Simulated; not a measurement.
# PrAl6C3H3, PBE: a self-consistent calculation at fixed positions

Program: an electronic-structure code (development build), plane waves with its own PAW datasets. The cell is a known structure type with other elements put in, then strained and with its atoms displaced. It was generated, and needn't be a real material.

## Input

Lengths are in Å, energies in eV and positions fractional. Keys for the starting density, mixing and convergence are left out.

```yaml
crystal:
  lattice:
    - [5.664908, 3.404164, 1.350987]
    - [-5.871007, 3.621089, 1.667066]
    - [0.084814, -7.023294, 1.504631]
  atoms:
    - { symbol: Pr, position: [0.480417, 0.45829, 0.457802] }
    - { symbol: Al, position: [0.365408, 0.367068, 0.767875] }
    - { symbol: Al, position: [0.752951, 0.340695, 0.356509] }
    - { symbol: Al, position: [0.408608, 0.786097, 0.38941] }
    - { symbol: Al, position: [0.089197, 0.071518, 0.799234] }
    - { symbol: Al, position: [0.801827, 0.049678, 0.045961] }
    - { symbol: Al, position: [0.079601, 0.827612, 0.093198] }
    - { symbol: C, position: [0.07656, 0.094915, 0.628839] }
    - { symbol: C, position: [0.621506, 0.05702, 0.054984] }
    - { symbol: C, position: [0.117018, 0.653956, 0.115047] }
    - { symbol: H, position: [0.902187, 0.896879, 0.363784] }
    - { symbol: H, position: [0.335462, 0.860467, 0.868168] }
    - { symbol: H, position: [0.859731, 0.345572, 0.858933] }
kpoints:
  mp_grid: { grid: [5, 4, 4], shift: [0.0, 0.0, 0.0] }
magnetization:
  spin_polarized: false
scf:
  occupations: { method: fermi_dirac }
  lower_state_search: "off"
hamiltonian:
  pseudopotentials: { kind: paw }
  xc: pbe
total_charge: 2
basis:
  ecutwfc: 420
```

## Result

- Free energy: -10930.5008 eV per cell, -840.8078 eV per atom (its zero depends on the PAW datasets)
- Energy extrapolated to zero smearing: -10930.2321 eV per cell
- Valence electrons: 44
- k-points at the start of the run: 42
- Spin: not polarised

Electrons near each atom are the smooth valence density's integral over a sphere (radii in Å: Pr 1.40, Al 1.40, C 1.06, H 0.66). The spheres may overlap, only waves up to 11 Å⁻¹ are summed, and the values aren't ionic charges.

| Atom | Electrons |
|---|---|
| Pr 1 | 10.76 |
| Al 2 | 3.20 |
| Al 3 | 2.97 |
| Al 4 | 3.20 |
| Al 5 | 3.88 |
| Al 6 | 3.92 |
| Al 7 | 3.43 |
| C 8 | 4.73 |
| C 9 | 4.60 |
| C 10 | 4.46 |
| H 11 | 0.78 |
| H 12 | 0.73 |
| H 13 | 0.61 |

Long-wave Fourier components of the smooth valence density, as its integral over the cell times exp(-iG·r), in electrons:

| h k l | d, Å | Re | Im |
|---|---|---|---|
| 0 1 -1 | 6.095 | 6.33 | 0.31 |
| 1 0 -1 | 5.899 | 6.45 | -1.24 |
| 1 -1 0 | 5.759 | 6.68 | -0.38 |
| 0 1 0 | 4.210 | -1.33 | -2.57 |
| 0 0 1 | 4.153 | -2.88 | -2.81 |
| 1 0 0 | 4.043 | -3.37 | -2.45 |
| 1 1 -2 | 3.510 | 1.29 | 2.23 |
| 1 1 -1 | 3.428 | -13.7 | 5.96 |
| 1 -1 -1 | 3.426 | -12.8 | -3.16 |
| 1 -2 1 | 3.421 | 1.06 | 1.52 |
| 2 -1 -1 | 3.318 | 0.59 | -5.07 |
| 1 -1 1 | 3.313 | -13.8 | 5.35 |
| 0 2 -2 | 3.047 | 15.3 | -0.13 |
| 0 2 -1 | 3.033 | -4.16 | -4.47 |

This state isn't known to be the ground state.
